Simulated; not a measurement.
# S4Br4Sb4, PBE: a self-consistent calculation at fixed positions

Program: an electronic-structure code (development build), plane waves with its own PAW datasets. The cell is disordered. It was generated, and needn't be a real material.

## Input

Lengths are in Å, energies in eV and positions fractional. Keys for the starting density, mixing and convergence are left out.

```yaml
crystal:
  lattice:
    - [7.223261, 0.563263, -1.62982]
    - [1.572231, 7.543248, -0.245706]
    - [2.080305, 0.458809, 5.635211]
  atoms:
    - { symbol: S, position: [0.603181, 0.339522, 0.834958] }
    - { symbol: S, position: [0.197327, 0.894317, 0.884542] }
    - { symbol: S, position: [0.57749, 0.027572, 0.104609] }
    - { symbol: S, position: [0.689584, 0.427411, 0.382005] }
    - { symbol: Br, position: [0.214346, 0.558148, 0.703524] }
    - { symbol: Br, position: [0.078261, 0.310771, 0.464608] }
    - { symbol: Br, position: [0.193978, 0.917679, 0.399467] }
    - { symbol: Br, position: [0.953535, 0.22953, 0.039937] }
    - { symbol: Sb, position: [0.724537, 0.67802, 0.872593] }
    - { symbol: Sb, position: [0.875168, 0.736538, 0.339127] }
    - { symbol: Sb, position: [0.483889, 0.066951, 0.605511] }
    - { symbol: Sb, position: [0.322555, 0.548143, 0.184422] }
kpoints:
  mp_grid: { grid: [3, 3, 3], shift: [0.5, 0.0, 0.5] }
magnetization:
  spin_polarized: false
scf:
  occupations: { method: fermi_dirac, width: 0.1231 }
  lower_state_search: "off"
hamiltonian:
  pseudopotentials: { kind: paw }
  xc: pbe
basis:
  ecutwfc: 420
```

## Result

- Free energy: -40673.8586 eV per cell, -3389.4882 eV per atom (its zero depends on the PAW datasets)
- Energy extrapolated to zero smearing: -40673.6516 eV per cell
- Valence electrons: 112
- k-points at the start of the run: 14
- Spin: not polarised

Electrons near each atom are the smooth valence density's integral over a sphere (radii in Å: S 1.32, Br 1.40, Sb 1.40). The spheres may overlap, only waves up to 11 Å⁻¹ are summed, and the values aren't ionic charges.

| Atom | Electrons |
|---|---|
| S 1 | 4.96 |
| S 2 | 4.93 |
| S 3 | 5.00 |
| S 4 | 4.97 |
| Br 5 | 6.00 |
| Br 6 | 5.97 |
| Br 7 | 5.98 |
| Br 8 | 5.90 |
| Sb 9 | 12.76 |
| Sb 10 | 12.77 |
| Sb 11 | 12.70 |
| Sb 12 | 12.71 |

Long-wave Fourier components of the smooth valence density, as its integral over the cell times exp(-iG·r), in electrons:

| h k l | d, Å | Re | Im |
|---|---|---|---|
| 0 1 0 | 7.378 | -7.57 | 13.0 |
| 1 0 0 | 7.088 | -6.27 | 2.16 |
| 1 1 0 | 5.974 | -11.9 | 6.01 |
| 0 0 1 | 5.949 | -2.49 | -4.85 |
| 0 1 1 | 4.826 | -2.36 | 11.9 |
| 1 0 1 | 4.823 | -6.48 | -5.35 |
| 1 1 1 | 4.593 | 20.0 | -13.8 |
| 1 -1 0 | 4.539 | 0.46 | -8.56 |
| 0 1 -1 | 4.458 | -13.2 | -3.01 |
| 1 0 -1 | 4.330 | 1.73 | 16.5 |
| 1 1 -1 | 3.918 | 2.77 | 3.58 |
| 1 2 0 | 3.704 | -18.8 | -13.4 |
| 0 2 0 | 3.689 | 1.78 | -12.7 |
| 1 -1 1 | 3.644 | 15.0 | 5.61 |

This state isn't known to be the ground state.
